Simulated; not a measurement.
# MnBr2O2H4, PBE: a self-consistent calculation at fixed positions

Program: an electronic-structure code (development build), plane waves with its own PAW datasets. The cell is a known structure type with other elements put in, then strained and with its atoms displaced. It was generated, and needn't be a real material.

## Input

Lengths are in Å, energies in eV and positions fractional. Keys for the starting density, mixing and convergence are left out.

```yaml
crystal:
  lattice:
    - [3.741153, 4.377795, 0.007616]
    - [3.754779, -4.389267, -0.025589]
    - [0.57177, -0.014629, -3.746595]
  atoms:
    - { symbol: Mn, position: [0.000605, 0.999257, 0.002655] }
    - { symbol: Br, position: [0.241877, 0.241463, 0.443572] }
    - { symbol: Br, position: [0.760066, 0.75978, 0.560684] }
    - { symbol: O, position: [0.247074, 0.7545, 0.003592] }
    - { symbol: O, position: [0.755433, 0.246428, 0.994164] }
    - { symbol: H, position: [0.409157, 0.787377, 0.887397] }
    - { symbol: H, position: [0.214586, 0.59106, 0.10666] }
    - { symbol: H, position: [0.591726, 0.215856, 0.108611] }
    - { symbol: H, position: [0.782533, 0.408306, 0.893012] }
kpoints:
  mp_grid: { grid: [3, 3, 5], shift: [0.5, 0.0, 0.5] }
magnetization:
  spin_polarized: false
scf:
  occupations: { method: fermi_dirac }
  lower_state_search: "off"
hamiltonian:
  pseudopotentials: { kind: paw }
  xc: pbe
total_charge: -1
basis:
  ecutwfc: 420
```

## Result

- Free energy: -10658.8312 eV per cell, -1184.3146 eV per atom (its zero depends on the PAW datasets)
- Energy extrapolated to zero smearing: -10658.7618 eV per cell
- Valence electrons: 46
- k-points at the start of the run: 23
- Spin: not polarised

Electrons near each atom are the smooth valence density's integral over a sphere (radii in Å: Mn 1.40, Br 1.40, O 0.95, H 0.66). The spheres may overlap, only waves up to 11 Å⁻¹ are summed, and the values aren't ionic charges.

| Atom | Electrons |
|---|---|
| Mn 1 | 14.48 |
| Br 2 | 6.21 |
| Br 3 | 6.21 |
| O 4 | 6.02 |
| O 5 | 6.03 |
| H 6 | 1.04 |
| H 7 | 1.06 |
| H 8 | 1.02 |
| H 9 | 1.09 |

Long-wave Fourier components of the smooth valence density, as its integral over the cell times exp(-iG·r), in electrons:

| h k l | d, Å | Re | Im |
|---|---|---|---|
| 0 1 0 | 5.663 | 13.4 | 0.05 |
| 1 0 0 | 5.653 | 13.3 | -0.05 |
| 1 -1 0 | 4.383 | 9.31 | -0.09 |
| 0 0 1 | 3.745 | 16.1 | -0.01 |
| 1 1 0 | 3.704 | 14.8 | -0.02 |
| 0 1 1 | 3.316 | 7.97 | -0.09 |
| 1 0 1 | 3.297 | 7.44 | -0.18 |
| 1 0 -1 | 2.972 | 12.5 | 0.16 |
| 0 1 -1 | 2.962 | 11.9 | 0.22 |
| 1 1 1 | 2.862 | 25.1 | -0.29 |
| 1 -1 -1 | 2.858 | -4.39 | 0.13 |
| 1 -1 1 | 2.837 | -4.34 | -0.22 |
| 0 2 0 | 2.832 | -4.22 | 0.21 |
| 2 0 0 | 2.826 | -4.19 | 0.10 |

This state isn't known to be the ground state.
